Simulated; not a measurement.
# Na4Sb2Ag2, r2SCAN: a self-consistent calculation at fixed positions

Program: an electronic-structure code (development build), plane waves with its own PAW datasets. The cell is a crystal's, with a point defect. It was generated, and needn't be a real material.

## Input

Lengths are in Å, energies in eV and positions fractional. Keys for the starting density, mixing and convergence are left out.

```yaml
crystal:
  lattice:
    - [4.621898, 3.887078, -0.194593]
    - [4.639045, -3.907239, 0.015996]
    - [0.11096, 0.153831, -5.880425]
  atoms:
    - { symbol: Na, position: [0.63862, 0.948142, 0.741645] }
    - { symbol: Na, position: [0.333241, 0.994365, 0.267481] }
    - { symbol: Na, position: [0.917401, 0.651961, 0.319456] }
    - { symbol: Sb, position: [0.036942, 0.34388, 0.798606] }
    - { symbol: Ag, position: [0.517187, 0.492105, 0.981707] }
    - { symbol: Ag, position: [0.521423, 0.428869, 0.466824] }
    - { symbol: Na, position: [0.201909, 0.786274, 0.713321] }
    - { symbol: Sb, position: [0.817341, 0.21398, 0.244215] }
kpoints:
  mp_grid: { grid: [3, 3, 3], shift: [0.5, 0.0, 0.5] }
magnetization:
  spin_polarized: false
scf:
  occupations: { method: gaussian, width: 0.014 }
  lower_state_search: "off"
hamiltonian:
  pseudopotentials: { kind: paw }
  xc: r2scan
basis:
  ecutwfc: 500
```

## Result

- Free energy: -34160.4253 eV per cell, -4270.0532 eV per atom (its zero depends on the PAW datasets)
- Energy extrapolated to zero smearing: -34160.4250 eV per cell
- Valence electrons: 104
- k-points at the start of the run: 14
- Spin: not polarised

Electrons near each atom are the smooth valence density's integral over a sphere (radii in Å: Na 1.40, Sb 1.40, Ag 1.40). The spheres may overlap, only waves up to 11 Å⁻¹ are summed, and the values aren't ionic charges.

| Atom | Electrons |
|---|---|
| Na 1 | 8.21 |
| Na 2 | 8.23 |
| Na 3 | 8.28 |
| Sb 4 | 12.98 |
| Ag 5 | 17.99 |
| Ag 6 | 18.21 |
| Na 7 | 8.34 |
| Sb 8 | 13.29 |

Long-wave Fourier components of the smooth valence density, as the integral over the cell of the density times exp(-iG·r), in electrons:

| h k l | d, Å | Re | Im |
|---|---|---|---|
| 0 1 0 | 5.976 | -23.8 | -14.1 |
| 1 0 0 | 5.941 | -15.7 | 8.31 |
| 0 0 1 | 5.871 | -1.93 | -1.59 |
| 1 1 0 | 4.628 | 24.4 | -5.40 |
| 1 0 1 | 4.319 | 11.9 | 2.09 |
| 0 1 -1 | 4.222 | 3.79 | 0.46 |
| 0 1 1 | 4.154 | -10.1 | -3.98 |
| 1 0 -1 | 4.046 | -10.3 | -2.60 |
| 1 -1 0 | 3.893 | 1.18 | -4.05 |
| 1 1 1 | 3.704 | -1.24 | -16.7 |
| 1 1 -1 | 3.569 | 2.79 | 0.24 |
| 1 -1 1 | 3.327 | -15.9 | 11.6 |
| 1 -1 -1 | 3.168 | 21.7 | 12.3 |
| 0 2 0 | 2.988 | 13.0 | 16.2 |

This state isn't known to be the ground state.
